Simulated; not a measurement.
# LiK2F6Ru, PBE: a self-consistent calculation at fixed positions

Program: an electronic-structure code (development build), plane waves with its own PAW datasets. The cell is a crystal's, with a point defect. It was generated, and needn't be a real material.

## Input

Lengths are in Å, energies in eV and positions fractional. Keys for the starting density, mixing and convergence are left out.

```yaml
crystal:
  lattice:
    - [-0.013249, 4.164734, 4.196366]
    - [4.195179, 0.006329, 4.176788]
    - [4.20983, 4.159807, -0.008321]
  atoms:
    - { symbol: Li, position: [0.259081, 0.22358, 0.24861] }
    - { symbol: K, position: [0.812677, 0.725272, 0.751829] }
    - { symbol: F, position: [0.734033, 0.226145, 0.288256] }
    - { symbol: F, position: [0.248889, 0.731553, 0.245175] }
    - { symbol: F, position: [0.234588, 0.749792, 0.757094] }
    - { symbol: F, position: [0.768766, 0.220761, 0.784635] }
    - { symbol: F, position: [0.246735, 0.226016, 0.762306] }
    - { symbol: F, position: [0.816935, 0.749624, 0.203513] }
    - { symbol: Ru, position: [0.982237, 0.029034, 0.994673] }
    - { symbol: K, position: [0.485946, 0.497346, 0.52399] }
kpoints:
  mp_grid: { grid: [4, 4, 4], shift: [0.0, 0.0, 0.0] }
magnetization:
  spin_polarized: false
scf:
  occupations: { method: fermi_dirac }
  lower_state_search: "off"
hamiltonian:
  pseudopotentials: { kind: paw }
  xc: pbe
basis:
  ecutwfc: 420
```

## Result

- Free energy: -14011.2518 eV per cell, -1401.1252 eV per atom (its zero depends on the PAW datasets)
- Energy extrapolated to zero smearing: -14011.1325 eV per cell
- Valence electrons: 79
- k-points at the start of the run: 36
- Spin: not polarised

Electrons near each atom are the smooth valence density's integral over a sphere (radii in Å: Li 1.40, K 1.40, F 0.96, Ru 1.40). The spheres may overlap, only waves up to 11 Å⁻¹ are summed, and the values aren't ionic charges.

| Atom | Electrons |
|---|---|
| Li 1 | 2.08 |
| K 2 | 7.84 |
| F 3 | 6.70 |
| F 4 | 6.70 |
| F 5 | 6.72 |
| F 6 | 6.84 |
| F 7 | 6.76 |
| F 8 | 6.75 |
| Ru 9 | 15.82 |
| K 10 | 8.45 |

Long-wave Fourier components of the smooth valence density, as its integral over the cell times exp(-iG·r), in electrons:

| h k l | d, Å | Re | Im |
|---|---|---|---|
| 1 0 0 | 4.848 | 11.7 | 4.37 |
| 0 0 1 | 4.841 | 8.59 | 6.45 |
| 1 1 1 | 4.828 | 6.88 | -4.86 |
| 0 1 0 | 4.818 | 7.11 | 2.61 |
| 0 1 1 | 4.209 | 22.1 | -0.09 |
| 1 1 0 | 4.191 | 23.1 | 5.96 |
| 1 0 1 | 4.159 | 23.2 | 4.02 |
| 1 0 -1 | 2.980 | 11.5 | 0.81 |
| 1 2 1 | 2.960 | 9.98 | -2.44 |
| 1 1 2 | 2.959 | 10.5 | 1.03 |
| 1 -1 0 | 2.958 | 8.82 | -0.86 |
| 2 1 1 | 2.956 | 10.2 | 2.20 |
| 0 1 -1 | 2.948 | 10.2 | -0.05 |
| 1 -1 -1 | 2.539 | 4.76 | -2.01 |

This state isn't known to be the ground state.
